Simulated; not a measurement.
# Ge2Zn2Lu4, a composed functional: a self-consistent calculation at fixed positions

Program: an electronic-structure code (development build), plane waves with its own PAW datasets. The cell is a known structure type with other elements put in, then strained and with its atoms displaced. It was generated, and needn't be a real material.

## Input

Lengths are in Å, energies in eV and positions fractional. Keys for the starting density, mixing and convergence are left out.

```yaml
crystal:
  lattice:
    - [4.712568, 3.793454, 0.008173]
    - [4.717698, -3.79981, 0.004449]
    - [-0.007553, -0.002761, -5.667773]
  atoms:
    - { symbol: Ge, position: [0.764991, 0.223557, 0.752381] }
    - { symbol: Ge, position: [0.229584, 0.761958, 0.247615] }
    - { symbol: Zn, position: [0.496335, 0.492333, 0.002371] }
    - { symbol: Zn, position: [0.511274, 0.509472, 0.506697] }
    - { symbol: Lu, position: [0.319676, 0.033464, 0.754417] }
    - { symbol: Lu, position: [0.680436, 0.96749, 0.257323] }
    - { symbol: Lu, position: [0.036645, 0.318601, 0.266899] }
    - { symbol: Lu, position: [0.967741, 0.674963, 0.762422] }
kpoints:
  mp_grid: { grid: [3, 3, 3], shift: [0.0, 0.5, 0.0] }
magnetization:
  spin_polarized: false
scf:
  occupations: { method: cold, width: 0.0101 }
  lower_state_search: "off"
hamiltonian:
  pseudopotentials: { kind: paw }
  xc: { exchange: slater, correlation: pbe }
basis:
  ecutwfc: 420
```

## Result

- Free energy: -72427.5838 eV per cell, -9053.4480 eV per atom (its zero depends on the PAW datasets)
- Energy extrapolated to zero smearing: -72427.5838 eV per cell
- Valence electrons: 152
- k-points at the start of the run: 14
- Spin: not polarised

Electrons near each atom are the smooth valence density's integral over a sphere (radii in Å: Ge 1.40, Zn 1.40, Lu 1.40). The spheres may overlap, only waves up to 11 Å⁻¹ are summed, and the values aren't ionic charges.

| Atom | Electrons |
|---|---|
| Ge 1 | 12.86 |
| Ge 2 | 12.85 |
| Zn 3 | 11.21 |
| Zn 4 | 11.21 |
| Lu 5 | 22.72 |
| Lu 6 | 22.71 |
| Lu 7 | 22.72 |
| Lu 8 | 22.71 |

Long-wave Fourier components of the smooth valence density, as its integral over the cell times exp(-iG·r), in electrons:

| h k l | d, Å | Re | Im |
|---|---|---|---|
| 0 1 0 | 5.918 | 5.53 | -0.26 |
| 1 0 0 | 5.910 | 5.76 | -0.03 |
| 0 0 1 | 5.668 | -0.64 | 0.36 |
| 1 1 0 | 4.715 | -7.22 | 0.79 |
| 1 0 -1 | 4.096 | -5.43 | -0.96 |
| 0 1 -1 | 4.095 | 4.98 | 1.94 |
| 0 1 1 | 4.091 | -5.28 | 1.94 |
| 1 0 1 | 4.086 | 4.68 | -1.96 |
| 1 -1 0 | 3.797 | -19.9 | 0.54 |
| 1 1 -1 | 3.630 | 0.40 | 3.60 |
| 1 1 1 | 3.620 | 1.40 | 3.41 |
| 1 -1 -1 | 3.156 | -63.8 | -3.81 |
| 1 -1 1 | 3.153 | 63.3 | -5.23 |
| 0 2 0 | 2.959 | 8.16 | -2.92 |

This state isn't known to be the ground state.
